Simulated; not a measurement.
# Os4Ga8, a composed functional: a self-consistent calculation at fixed positions

Program: an electronic-structure code (development build), plane waves with its own PAW datasets. The cell is a crystal's, with a point defect. It was generated, and needn't be a real material.

## Input

Lengths are in Å, energies in eV and positions fractional. Keys for the starting density, mixing and convergence are left out.

```yaml
crystal:
  lattice:
    - [0.025925, -2.366385, 4.414028]
    - [4.24811, -2.471463, -0.032513]
    - [4.230324, 4.971998, 4.568094]
  atoms:
    - { symbol: Os, position: [0.991866, 0.993925, 0.995073] }
    - { symbol: Ga, position: [0.481068, 0.474273, 0.495485] }
    - { symbol: Os, position: [0.640504, 0.645832, 0.867099] }
    - { symbol: Os, position: [0.119105, 0.093036, 0.381845] }
    - { symbol: Ga, position: [0.341994, 0.964482, 0.663985] }
    - { symbol: Ga, position: [0.820437, 0.525604, 0.173427] }
    - { symbol: Ga, position: [0.179348, 0.498139, 0.840317] }
    - { symbol: Ga, position: [0.629545, 0.012055, 0.338364] }
    - { symbol: Ga, position: [0.29475, 0.644204, 0.198264] }
    - { symbol: Ga, position: [0.783564, 0.129788, 0.707939] }
    - { symbol: Os, position: [0.939634, 0.609342, 0.533416] }
    - { symbol: Ga, position: [0.463443, 0.131192, 0.033671] }
kpoints:
  mp_grid: { grid: [4, 4, 3], shift: [0.5, 0.5, 0.5] }
magnetization:
  spin_polarized: false
scf:
  occupations: { method: fermi_dirac, width: 0.0148 }
  lower_state_search: "off"
hamiltonian:
  pseudopotentials: { kind: paw }
  xc: { exchange: r2scan, correlation: pbesol }
basis:
  ecutwfc: 500
```

## Result

- Free energy: -76002.5558 eV per cell, -6333.5463 eV per atom (its zero depends on the PAW datasets)
- Energy extrapolated to zero smearing: -76002.5537 eV per cell
- Valence electrons: 168
- k-points at the start of the run: 24
- Spin: not polarised

Electrons near each atom are the smooth valence density's integral over a sphere (radii in Å: Os 1.40, Ga 1.40). The spheres may overlap, only waves up to 11 Å⁻¹ are summed, and the values aren't ionic charges.

| Atom | Electrons |
|---|---|
| Os 1 | 14.81 |
| Ga 2 | 12.23 |
| Os 3 | 14.82 |
| Os 4 | 14.86 |
| Ga 5 | 12.24 |
| Ga 6 | 12.15 |
| Ga 7 | 12.23 |
| Ga 8 | 12.33 |
| Ga 9 | 12.25 |
| Ga 10 | 12.24 |
| Os 11 | 14.84 |
| Ga 12 | 12.25 |

Long-wave Fourier components of the smooth valence density, as its integral over the cell times exp(-iG·r), in electrons:

| h k l | d, Å | Re | Im |
|---|---|---|---|
| 0 0 1 | 7.749 | -0.72 | 1.33 |
| 1 0 0 | 4.781 | -0.84 | 1.67 |
| 0 1 0 | 4.754 | 2.94 | 5.65 |
| 1 0 1 | 4.458 | -3.20 | 0.81 |
| 0 1 1 | 4.237 | 0.36 | 1.47 |
| 0 1 -1 | 3.889 | 0.89 | 3.99 |
| 0 0 2 | 3.874 | 4.50 | 4.68 |
| 1 1 0 | 3.800 | -0.12 | -0.63 |
| 1 0 -1 | 3.766 | 2.39 | 1.09 |
| 1 1 1 | 3.763 | 0.28 | 1.99 |
| 1 0 2 | 3.330 | 4.11 | -1.19 |
| 0 1 2 | 3.155 | 2.74 | -2.12 |
| 1 1 -1 | 3.143 | 0.10 | 3.11 |
| 1 1 2 | 3.082 | -3.41 | 2.73 |

This state isn't known to be the ground state.
